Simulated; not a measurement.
# Ag2I4, a composed functional: a self-consistent calculation at fixed positions

Program: an electronic-structure code (development build), plane waves with its own PAW datasets. The cell is a crystal's, with a point defect. It was generated, and needn't be a real material.

## Input

Lengths are in Å, energies in eV and positions fractional. Keys for the starting density, mixing and convergence are left out.

```yaml
crystal:
  lattice:
    - [6.52438, -0.009764, 0.001692]
    - [-0.009764, 6.499118, 0.00691]
    - [0.001692, 0.00691, 6.567326]
  atoms:
    - { symbol: Ag, position: [0.944204, 0.497233, 0.510703] }
    - { symbol: Ag, position: [0.544989, 0.03378, 0.475737] }
    - { symbol: I, position: [0.231483, 0.277878, 0.238574] }
    - { symbol: I, position: [0.28437, 0.746518, 0.782346] }
    - { symbol: I, position: [0.746103, 0.699237, 0.304363] }
    - { symbol: I, position: [0.759209, 0.295671, 0.833036] }
kpoints:
  mp_grid: { grid: [3, 3, 3], shift: [0.5, 0.5, 0.0] }
magnetization:
  spin_polarized: false
scf:
  occupations: { method: fermi_dirac, width: 0.0289 }
  lower_state_search: "off"
hamiltonian:
  pseudopotentials: { kind: paw }
  xc: { exchange: { rpw86: 0.7, slater: 0.3 }, correlation: lda }
basis:
  ecutwfc: 420
```

## Result

- Free energy: -45421.0730 eV per cell, -7570.1788 eV per atom (its zero depends on the PAW datasets)
- Energy extrapolated to zero smearing: -45421.0506 eV per cell
- Valence electrons: 106
- k-points at the start of the run: 14
- Spin: not polarised

Electrons near each atom are the smooth valence density's integral over a sphere (radii in Å: Ag 1.40, I 1.40). The spheres may overlap, only waves up to 11 Å⁻¹ are summed, and the values aren't ionic charges.

| Atom | Electrons |
|---|---|
| Ag 1 | 18.19 |
| Ag 2 | 17.82 |
| I 3 | 14.97 |
| I 4 | 14.94 |
| I 5 | 15.22 |
| I 6 | 14.98 |

Long-wave Fourier components of the smooth valence density, as its integral over the cell times exp(-iG·r), in electrons:

| h k l | d, Å | Re | Im |
|---|---|---|---|
| 0 0 1 | 6.567 | -27.6 | -2.79 |
| 1 0 0 | 6.524 | -1.34 | 11.0 |
| 0 1 0 | 6.499 | -12.2 | -3.80 |
| 1 0 1 | 4.630 | 1.06 | -11.2 |
| 1 0 -1 | 4.627 | -0.60 | -11.0 |
| 0 1 1 | 4.624 | -3.86 | -6.00 |
| 0 1 -1 | 4.615 | 3.41 | -4.62 |
| 1 -1 0 | 4.611 | -30.7 | -3.96 |
| 1 1 0 | 4.598 | -28.5 | -8.94 |
| 1 -1 -1 | 3.776 | 16.5 | 46.7 |
| 1 -1 1 | 3.772 | 16.9 | -38.0 |
| 1 1 1 | 3.770 | 40.9 | 42.0 |
| 1 1 -1 | 3.763 | 32.8 | -47.3 |
| 0 0 2 | 3.284 | -8.57 | 21.3 |

This state isn't known to be the ground state.
